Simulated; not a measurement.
# I3Si6, PBE: a self-consistent calculation at fixed positions

Program: an electronic-structure code (development build), plane waves with its own PAW datasets. The cell is a known structure type with other elements put in, then strained and with its atoms displaced. It was generated, and needn't be a real material.

## Input

Lengths are in Å, energies in eV and positions fractional. Keys for the starting density, mixing and convergence are left out.

```yaml
crystal:
  lattice:
    - [2.732266, 4.883699, -0.065759]
    - [-2.774127, 4.907868, -0.022721]
    - [-0.059141, -0.070197, 7.897496]
  atoms:
    - { symbol: I, position: [0.487514, 0.46312, 0.508804] }
    - { symbol: I, position: [0.488975, 0.02367, 0.806578] }
    - { symbol: I, position: [0.997098, 0.512751, 0.144914] }
    - { symbol: Si, position: [0.171493, 0.096723, 0.519996] }
    - { symbol: Si, position: [0.869034, 0.274513, 0.831054] }
    - { symbol: Si, position: [0.705934, 0.115384, 0.156588] }
    - { symbol: Si, position: [0.872256, 0.801686, 0.532915] }
    - { symbol: Si, position: [0.128543, 0.724441, 0.795946] }
    - { symbol: Si, position: [0.308953, 0.814445, 0.182465] }
kpoints:
  mp_grid: { grid: [4, 4, 3], shift: [0.0, 0.0, 0.0] }
magnetization:
  spin_polarized: false
scf:
  occupations: { method: cold, width: 0.2501 }
  lower_state_search: "off"
hamiltonian:
  pseudopotentials: { kind: paw }
  xc: pbe
basis:
  ecutwfc: 420
```

## Result

- Free energy: -26345.3658 eV per cell, -2927.2629 eV per atom (its zero depends on the PAW datasets)
- Energy extrapolated to zero smearing: -26345.3593 eV per cell
- Valence electrons: 75
- k-points at the start of the run: 26
- Spin: not polarised

Electrons near each atom are the smooth valence density's integral over a sphere (radii in Å: I 1.40, Si 1.40). The spheres may overlap, only waves up to 11 Å⁻¹ are summed, and the values aren't ionic charges.

| Atom | Electrons |
|---|---|
| I 1 | 15.06 |
| I 2 | 15.09 |
| I 3 | 15.03 |
| Si 4 | 2.87 |
| Si 5 | 2.86 |
| Si 6 | 2.77 |
| Si 7 | 2.99 |
| Si 8 | 3.05 |
| Si 9 | 2.73 |

Long-wave Fourier components of the smooth valence density, as its integral over the cell times exp(-iG·r), in electrons:

| h k l | d, Å | Re | Im |
|---|---|---|---|
| 0 0 1 | 7.896 | -1.33 | 4.52 |
| 1 1 0 | 4.895 | -9.83 | 6.36 |
| 0 1 0 | 4.817 | -8.61 | -2.49 |
| 1 0 0 | 4.781 | -8.81 | -2.02 |
| 1 1 -1 | 4.194 | -20.4 | -1.60 |
| 1 0 -1 | 4.130 | 13.0 | 20.1 |
| 1 1 1 | 4.127 | -21.4 | -3.77 |
| 0 1 1 | 4.121 | 10.3 | 20.4 |
| 0 1 -1 | 4.104 | 4.68 | -16.8 |
| 1 0 1 | 4.050 | 14.9 | -16.5 |
| 0 0 2 | 3.948 | -1.13 | -6.89 |
| 1 1 -2 | 3.100 | 16.9 | -0.35 |
| 1 0 -2 | 3.078 | -5.13 | 14.5 |
| 0 1 2 | 3.060 | -12.1 | 14.3 |

This state isn't known to be the ground state.
